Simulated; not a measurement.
# H4PtNa2, PBE: a self-consistent calculation at fixed positions

Program: an electronic-structure code (development build), plane waves with its own PAW datasets. The cell is a slab in vacuum. It was generated, and needn't be a real material.

## Input

Lengths are in Å, energies in eV and positions fractional. Keys for the starting density, mixing and convergence are left out.

```yaml
crystal:
  lattice:
    - [5.060435, 0.0, 0.0]
    - [-0.433775, -5.062497, 0.0]
    - [0.0, 0.0, 19.04766789]
  atoms:
    - { symbol: H, position: [0.109207, 0.106108, 0.53199705] }
    - { symbol: H, position: [0.872211, 0.32271, 0.44837469] }
    - { symbol: H, position: [0.636648, 0.604633, 0.55375114] }
    - { symbol: H, position: [0.3152, 0.865385, 0.44624886] }
    - { symbol: Pt, position: [0.104609, 0.088784, 0.44686165] }
    - { symbol: Na, position: [0.110091, 0.632645, 0.53471673] }
    - { symbol: Na, position: [0.600841, 0.066656, 0.54095219] }
kpoints:
  mp_grid: { grid: [4, 4, 1], shift: [0.5, 0.0, 0.0] }
magnetization:
  spin_polarized: false
scf:
  occupations: { method: fermi_dirac, width: 0.0891 }
  lower_state_search: "off"
hamiltonian:
  pseudopotentials: { kind: paw }
  xc: pbe
efield:
  axis: 3
  dipole_correction: true
  amplitude: 0.046
basis:
  ecutwfc: 420
```

## Result

- Free energy: -15558.3774 eV per cell, -2222.6253 eV per atom (its zero depends on the PAW datasets)
- Energy extrapolated to zero smearing: -15558.3772 eV per cell
- Valence electrons: 40
- k-points at the start of the run: 8
- Spin: not polarised

Electrons near each atom are the smooth valence density's integral over a sphere (radii in Å: H 0.66, Pt 1.40, Na 1.40). The spheres may overlap, only waves up to 11 Å⁻¹ are summed, and the values aren't ionic charges.

| Atom | Electrons |
|---|---|
| H 1 | 0.68 |
| H 2 | 0.66 |
| H 3 | 0.58 |
| H 4 | 0.72 |
| Pt 5 | 17.10 |
| Na 6 | 8.25 |
| Na 7 | 8.22 |

Long-wave Fourier components of the smooth valence density, as its integral over the cell times exp(-iG·r), in electrons:

| h k l | d, Å | Re | Im |
|---|---|---|---|
| 0 0 1 | 19.048 | -37.9 | -1.83 |
| 0 0 2 | 9.524 | 32.0 | 3.02 |
| 0 0 3 | 6.349 | -23.5 | -3.13 |
| 0 1 0 | 5.062 | 14.4 | -5.20 |
| 1 0 0 | 5.042 | 11.6 | -9.23 |
| 0 1 1 | 4.893 | -16.6 | 1.18 |
| 0 1 -1 | 4.893 | -10.4 | 8.39 |
| 1 0 1 | 4.874 | -14.2 | 4.48 |
| 1 0 -1 | 4.874 | -7.70 | 13.0 |
| 0 0 4 | 4.762 | 13.9 | 2.02 |
| 0 1 2 | 4.470 | 16.8 | 2.92 |
| 0 1 -2 | 4.470 | 5.28 | -10.2 |
| 1 0 2 | 4.456 | 15.0 | 0.44 |
| 1 0 -2 | 4.456 | 3.19 | -15.0 |

This state isn't known to be the ground state.
